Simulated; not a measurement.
# S2O8Co2, PBEsol: a self-consistent calculation at fixed positions

Program: an electronic-structure code (development build), plane waves with its own PAW datasets. The cell is strained, with displaced atoms. It was generated, and needn't be a real material.

## Input

Lengths are in Å, energies in eV and positions fractional. Keys for the starting density, mixing and convergence are left out.

```yaml
crystal:
  lattice:
    - [8.75007, -0.001104, 0.091804]
    - [-0.000853, 6.830465, -0.007406]
    - [-0.484387, -0.005151, 4.792367]
  atoms:
    - { symbol: S, position: [0.318197, 0.251857, 0.980778] }
    - { symbol: S, position: [0.678965, 0.749087, 0.019051] }
    - { symbol: O, position: [0.381002, 0.247692, 0.70879] }
    - { symbol: O, position: [0.619135, 0.748776, 0.292413] }
    - { symbol: Co, position: [0.002044, 0.001793, 0.997239] }
    - { symbol: Co, position: [0.999866, 0.497434, 1.2e-05] }
    - { symbol: O, position: [0.157086, 0.247593, 0.918949] }
    - { symbol: O, position: [0.8473, 0.750823, 0.079445] }
    - { symbol: O, position: [0.38545, 0.072724, 0.125064] }
    - { symbol: O, position: [0.621255, 0.56517, 0.883902] }
    - { symbol: O, position: [0.619844, 0.93171, 0.884289] }
    - { symbol: O, position: [0.379637, 0.429856, 0.115902] }
kpoints:
  mp_grid: { grid: [2, 3, 4], shift: [0.5, 0.0, 0.5] }
magnetization:
  spin_polarized: true
scf:
  occupations: { method: fermi_dirac }
hamiltonian:
  pseudopotentials: { kind: paw }
  xc: pbesol
basis:
  ecutwfc: 420
```

## Result

- Free energy: -16424.4037 eV per cell, -1368.7003 eV per atom (its zero depends on the PAW datasets)
- Energy extrapolated to zero smearing: -16424.3000 eV per cell
- Valence electrons: 94
- k-points at the start of the run: 12
- Spin: collinear
- Total spin moment of the cell: about 6.0 μB

Electrons near each atom are the smooth valence density's integral over a sphere (radii in Å: S 1.32, O 0.95, Co 1.39). The spheres may overlap, only waves up to 11 Å⁻¹ are summed, and the values aren't ionic charges. The spin moments are the program's own, from other spheres that don't overlap.

| Atom | Electrons | Spin moment, μB |
|---|---|---|
| S 1 | 10.57 | -0.01 |
| S 2 | 10.25 | -0.01 |
| O 3 | 5.81 | 0.27 |
| O 4 | 5.81 | 0.26 |
| Co 5 | 15.73 | 2.00 |
| Co 6 | 15.72 | 2.01 |
| O 7 | 5.99 | 0.02 |
| O 8 | 5.90 | 0.02 |
| O 9 | 5.75 | 0.24 |
| O 10 | 5.79 | 0.18 |
| O 11 | 5.79 | 0.18 |
| O 12 | 5.83 | 0.17 |

Long-wave Fourier components of the smooth valence density, as the integral over the cell of the density times exp(-iG·r), in electrons:

| h k l | d, Å | Re | Im |
|---|---|---|---|
| 1 0 0 | 8.715 | 8.23 | -0.13 |
| 0 1 0 | 6.830 | -0.02 | -0.72 |
| 1 -1 0 | 5.377 | 30.6 | -0.15 |
| 1 1 0 | 5.375 | -30.6 | -0.27 |
| 0 0 1 | 4.797 | 59.5 | 0.08 |
| 1 0 -1 | 4.372 | 19.4 | -0.48 |
| 2 0 0 | 4.357 | 22.5 | -0.33 |
| 1 0 1 | 4.051 | 23.4 | 0.42 |
| 0 1 -1 | 3.930 | -9.89 | -0.69 |
| 0 1 1 | 3.922 | 9.44 | -0.33 |
| 1 1 -1 | 3.685 | -14.4 | -0.57 |
| 1 -1 -1 | 3.680 | 14.5 | -0.14 |
| 2 -1 0 | 3.674 | -13.0 | -0.14 |
| 2 1 0 | 3.673 | 13.7 | -0.58 |

This state isn't known to be the ground state.
